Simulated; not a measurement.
# K2NaC6Mo, a composed functional: a self-consistent calculation at fixed positions

Program: an electronic-structure code (development build), plane waves with its own PAW datasets. The cell is a known structure type with other elements put in, then strained and with its atoms displaced. It was generated, and needn't be a real material.

## Input

Lengths are in Å, energies in eV and positions fractional. Keys for the starting density, mixing and convergence are left out.

```yaml
crystal:
  lattice:
    - [0.088925, 4.190772, 4.134752]
    - [4.1416, 0.072667, 4.15101]
    - [4.094016, 4.159446, 0.120251]
  atoms:
    - { symbol: K, position: [0.234967, 0.260177, 0.236325] }
    - { symbol: K, position: [0.753952, 0.736588, 0.757898] }
    - { symbol: Na, position: [0.482538, 0.501428, 0.506063] }
    - { symbol: C, position: [0.772932, 0.230209, 0.238422] }
    - { symbol: C, position: [0.237406, 0.741943, 0.250934] }
    - { symbol: C, position: [0.233065, 0.754468, 0.771068] }
    - { symbol: C, position: [0.759355, 0.259316, 0.753662] }
    - { symbol: C, position: [0.252208, 0.230029, 0.754833] }
    - { symbol: C, position: [0.748872, 0.774645, 0.232227] }
    - { symbol: Mo, position: [0.007077, 0.992083, 0.987289] }
kpoints:
  mp_grid: { grid: [4, 4, 4], shift: [0.0, 0.5, 0.0] }
magnetization:
  spin_polarized: false
scf:
  occupations: { method: fermi_dirac }
  lower_state_search: "off"
hamiltonian:
  pseudopotentials: { kind: paw }
  xc: { exchange: r2scan, correlation: pbe }
basis:
  ecutwfc: 500
```

## Result

- Free energy: -11025.2143 eV per cell, -1102.5214 eV per atom (its zero depends on the PAW datasets)
- Energy extrapolated to zero smearing: -11025.1088 eV per cell
- Valence electrons: 65
- k-points at the start of the run: 32
- Spin: not polarised

Electrons near each atom are the smooth valence density's integral over a sphere (radii in Å: K 1.40, Na 1.40, C 1.06, Mo 1.40). The spheres may overlap, only waves up to 11 Å⁻¹ are summed, and the values aren't ionic charges.

| Atom | Electrons |
|---|---|
| K 1 | 7.98 |
| K 2 | 7.97 |
| Na 3 | 9.39 |
| C 4 | 3.37 |
| C 5 | 3.36 |
| C 6 | 3.58 |
| C 7 | 3.39 |
| C 8 | 3.42 |
| C 9 | 3.43 |
| Mo 10 | 14.02 |

Long-wave Fourier components of the smooth valence density, as its integral over the cell times exp(-iG·r), in electrons:

| h k l | d, Å | Re | Im |
|---|---|---|---|
| 1 1 1 | 4.841 | 3.74 | 0.42 |
| 0 1 0 | 4.729 | 2.85 | 0.62 |
| 1 0 0 | 4.702 | 4.85 | -1.34 |
| 0 0 1 | 4.654 | 4.84 | 1.20 |
| 1 0 1 | 4.138 | 10.7 | 0.18 |
| 1 1 0 | 4.080 | 10.5 | 0.55 |
| 0 1 1 | 4.072 | 10.5 | 0.52 |
| 2 1 1 | 2.942 | 19.6 | 2.24 |
| 1 2 1 | 2.931 | 19.6 | 1.81 |
| 1 1 2 | 2.916 | 19.5 | 2.71 |
| 1 -1 0 | 2.889 | 19.3 | 0.58 |
| 0 1 -1 | 2.869 | 19.4 | 0.42 |
| 1 0 -1 | 2.835 | 19.1 | 0.46 |
| 2 1 2 | 2.520 | 0.88 | 0.14 |

This state isn't known to be the ground state.
